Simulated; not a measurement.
# Ti2O6B2, r2SCAN +U: a self-consistent calculation at fixed positions

Program: an electronic-structure code (development build), plane waves with its own PAW datasets. The cell is a known structure type with other elements put in, then strained and with its atoms displaced. It was generated, and needn't be a real material.

## Input

Lengths are in Å, energies in eV and positions fractional. Keys for the starting density, mixing and convergence are left out.

```yaml
crystal:
  lattice:
    - [2.317845, 4.104354, 0.038573]
    - [-2.432538, 4.170572, -0.020296]
    - [0.099292, -2.747363, 4.918299]
  symmetry: { detect: false, time_reversal: true }
  atoms:
    - { symbol: Ti, position: [0.997158, 0.000635, 0.992659], spin: 1.0 }
    - { symbol: Ti, position: [0.465573, 0.496404, 0.475691], spin: 1.0 }
    - { symbol: O, position: [0.965863, 0.217034, 0.765148] }
    - { symbol: O, position: [0.545402, 0.950858, 0.751445] }
    - { symbol: O, position: [0.261293, 0.560062, 0.763419] }
    - { symbol: O, position: [0.02862, 0.752903, 0.262654] }
    - { symbol: O, position: [0.46249, 0.051388, 0.244007] }
    - { symbol: O, position: [0.734382, 0.445673, 0.254052] }
    - { symbol: B, position: [0.270753, 0.236434, 0.740968] }
    - { symbol: B, position: [0.749121, 0.732816, 0.241656] }
kpoints:
  mp_grid: { grid: [5, 5, 4], shift: [0.5, 0.5, 0.0] }
magnetization:
  spin_polarized: true
scf:
  occupations: { method: fermi_dirac }
  lower_state_search: standard
hamiltonian:
  pseudopotentials: { kind: paw }
  xc: r2scan
  hubbard:
    projectors: all-electron-ortho-atomic
    sites: [{ species: Ti, l: d, u_eff: 4.06 }]
    double_counting: amf
basis:
  ecutwfc: 500
```

## Result

- Free energy: -8747.3145 eV per cell, -874.7315 eV per atom (its zero depends on the PAW datasets)
- Energy extrapolated to zero smearing: -8747.3145 eV per cell
- Valence electrons: 66
- k-points at the start of the run: 51
- Spin: collinear
- Total spin moment of the cell: about 0.0 μB

Electrons near each atom are the smooth valence density's integral over a sphere (radii in Å: Ti 1.40, O 0.95, B 1.15). The spheres may overlap, only waves up to 11 Å⁻¹ are summed, and the values aren't ionic charges. The spin moments are the program's own, from other spheres that don't overlap.

| Atom | Electrons | Spin moment, μB |
|---|---|---|
| Ti 1 | 11.33 | -0.62 |
| Ti 2 | 11.30 | 0.65 |
| O 3 | 5.82 | -0.01 |
| O 4 | 5.96 | 0.00 |
| O 5 | 5.87 | -0.01 |
| O 6 | 6.00 | 0.01 |
| O 7 | 5.90 | 0.01 |
| O 8 | 5.90 | 0.00 |
| B 9 | 4.46 | 0.00 |
| B 10 | 4.96 | 0.00 |

Long-wave Fourier components of the smooth valence density, as its integral over the cell times exp(-iG·r), in electrons:

| h k l | d, Å | Re | Im |
|---|---|---|---|
| 0 0 1 | 4.923 | 0.77 | -1.01 |
| 0 1 0 | 3.991 | 1.29 | -0.03 |
| 1 1 -1 | 3.978 | -0.71 | -2.51 |
| 1 0 0 | 3.947 | -0.74 | -1.24 |
| 0 1 -1 | 3.660 | 10.1 | -3.42 |
| 1 1 0 | 3.616 | 10.5 | 2.60 |
| 1 0 -1 | 3.529 | 7.85 | 0.03 |
| 1 0 1 | 2.767 | 19.4 | 2.55 |
| 1 1 -2 | 2.748 | 18.1 | -2.77 |
| 0 1 1 | 2.738 | 18.0 | 2.01 |
| 0 0 2 | 2.462 | -12.8 | 4.29 |
| 0 1 -2 | 2.432 | -0.56 | 1.72 |
| 1 2 -1 | 2.414 | 1.74 | -0.45 |
| 1 1 1 | 2.409 | 1.07 | -1.39 |

This state isn't known to be the ground state.
